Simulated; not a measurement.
# OCCl4, PBE: a self-consistent calculation at fixed positions

Program: an electronic-structure code (development build), plane waves with its own PAW datasets. The system is an isolated atom, molecule or cluster in a periodic box.

## Input

Lengths are in Å, energies in eV and positions fractional. Keys for the starting density, mixing and convergence are left out.

```yaml
crystal:
  lattice:
    - [14.322598, 0.0, 0.0]
    - [0.0, 14.908516, 0.0]
    - [0.0, 0.0, 14.374298]
  atoms:
    - { symbol: O, position: [0.514782047, 0.455587012, 0.547222319] }
    - { symbol: C, position: [0.493136554, 0.544051976, 0.524108706] }
    - { symbol: Cl, position: [0.427051819, 0.387959466, 0.541498781] }
    - { symbol: Cl, position: [0.403830359, 0.590872877, 0.597622092] }
    - { symbol: Cl, position: [0.596169641, 0.612040534, 0.534624102] }
    - { symbol: Cl, position: [0.460160586, 0.551982246, 0.402377908] }
kpoints:
  mp_grid: { grid: [1, 1, 1], shift: [0.0, 0.0, 0.0] }
magnetization:
  spin_polarized: false
scf:
  occupations: { method: gaussian, width: 0.0803 }
  lower_state_search: "off"
hamiltonian:
  pseudopotentials: { kind: paw }
  xc: pbe
basis:
  ecutwfc: 420
```

## Result

- Free energy: -5134.5050 eV per cell, -855.7508 eV per atom (its zero depends on the PAW datasets)
- Energy extrapolated to zero smearing: -5134.5050 eV per cell
- Valence electrons: 38
- k-points at the start of the run: 1
- Spin: not polarised

Electrons near each atom are the smooth valence density's integral over a sphere (radii in Å: O 0.95, C 1.06, Cl 1.28). The spheres may overlap, only waves up to 11 Å⁻¹ are summed, and the values aren't ionic charges.

| Atom | Electrons |
|---|---|
| O 1 | 5.91 |
| C 2 | 4.39 |
| Cl 3 | 6.56 |
| Cl 4 | 6.30 |
| Cl 5 | 6.29 |
| Cl 6 | 6.30 |

Long-wave Fourier components of the smooth valence density, as the integral over the cell of the density times exp(-iG·r), in electrons:

| h k l | d, Å | Re | Im |
|---|---|---|---|
| 0 1 0 | 14.909 | -31.9 | 5.30 |
| 0 0 1 | 14.374 | -33.7 | 5.50 |
| 1 0 0 | 14.323 | -33.5 | -4.27 |
| 0 1 1 | 10.348 | 28.0 | -8.33 |
| 0 1 -1 | 10.348 | 28.6 | -0.04 |
| 1 1 0 | 10.329 | 26.9 | -0.43 |
| 1 -1 0 | 10.329 | 29.9 | 7.79 |
| 1 0 1 | 10.146 | 30.8 | -1.21 |
| 1 0 -1 | 10.146 | 28.8 | 7.56 |
| 1 1 1 | 8.388 | -24.1 | 3.63 |
| 1 1 -1 | 8.388 | -22.6 | -2.77 |
| 1 -1 1 | 8.388 | -27.7 | -2.56 |
| 1 -1 -1 | 8.388 | -26.3 | -9.31 |
| 0 2 0 | 7.454 | 17.4 | -8.30 |

This state isn't known to be the ground state.
